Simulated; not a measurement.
# ReBa2O6Be, PBE: a self-consistent calculation at fixed positions

Program: an electronic-structure code (development build), plane waves with its own PAW datasets. The cell is a known structure type with other elements put in, at an estimated volume. It was generated, and needn't be a real material.

## Input

Lengths are in Å, energies in eV and positions fractional. Keys for the starting density, mixing and convergence are left out.

```yaml
crystal:
  lattice:
    - [0.0, 5.631173, 0.0]
    - [5.631173, 0.0, 0.0]
    - [2.815586, 2.815586, -3.999345]
  atoms:
    - { symbol: Re, position: [0.0, 0.0, 0.0] }
    - { symbol: Ba, position: [0.75, 0.25, 0.5] }
    - { symbol: Ba, position: [0.25, 0.75, 0.5] }
    - { symbol: O, position: [0.257, 0.212, 0.0] }
    - { symbol: O, position: [0.212, 0.743, 0.0] }
    - { symbol: O, position: [0.743, 0.788, 0.0] }
    - { symbol: O, position: [0.788, 0.257, 0.0] }
    - { symbol: O, position: [0.231, 0.231, 0.538] }
    - { symbol: O, position: [0.769, 0.769, 0.462] }
    - { symbol: Be, position: [0.5, 0.5, 0.0] }
kpoints:
  mp_grid: { grid: [4, 4, 5], shift: [0.5, 0.5, 0.5] }
magnetization:
  spin_polarized: false
scf:
  occupations: { method: fermi_dirac }
  lower_state_search: "off"
hamiltonian:
  pseudopotentials: { kind: paw }
  xc: pbe
total_charge: -2
basis:
  ecutwfc: 420
```

## Result

- Free energy: -26243.8368 eV per cell, -2624.3837 eV per atom (its zero depends on the PAW datasets)
- Energy extrapolated to zero smearing: -26243.7284 eV per cell
- Valence electrons: 75
- k-points at the start of the run: 40
- Spin: not polarised

Electrons near each atom are the smooth valence density's integral over a sphere (radii in Å: Re 1.40, Ba 1.40, O 0.95, Be 1.31). The spheres may overlap, only waves up to 11 Å⁻¹ are summed, and the values aren't ionic charges.

| Atom | Electrons |
|---|---|
| Re 1 | 15.73 |
| Ba 2 | 7.58 |
| Ba 3 | 7.58 |
| O 4 | 5.82 |
| O 5 | 5.82 |
| O 6 | 5.82 |
| O 7 | 5.82 |
| O 8 | 5.83 |
| O 9 | 5.83 |
| Be 10 | 1.56 |

Long-wave Fourier components of the smooth valence density, as its integral over the cell times exp(-iG·r), in electrons:

| h k l | d, Å | Re | Im |
|---|---|---|---|
| 0 1 0 | 4.604 | 13.6 | 0.00 |
| 0 1 1 | 4.604 | 13.6 | 0.00 |
| 1 0 0 | 4.604 | 13.6 | 0.00 |
| 1 0 1 | 4.604 | 13.6 | 0.00 |
| 0 0 1 | 3.999 | 11.3 | 0.00 |
| 1 1 1 | 3.982 | 10.7 | 0.00 |
| 1 -1 0 | 3.982 | 10.7 | 0.00 |
| 1 1 0 | 2.822 | 5.38 | 0.00 |
| 1 1 2 | 2.822 | 5.38 | 0.00 |
| 1 -1 1 | 2.822 | 5.38 | 0.00 |
| 1 -1 -1 | 2.822 | 5.38 | 0.00 |
| 0 2 1 | 2.816 | 6.31 | 0.00 |
| 2 0 1 | 2.816 | 6.31 | 0.00 |
| 0 1 2 | 2.410 | 4.99 | 0.00 |

This state isn't known to be the ground state.
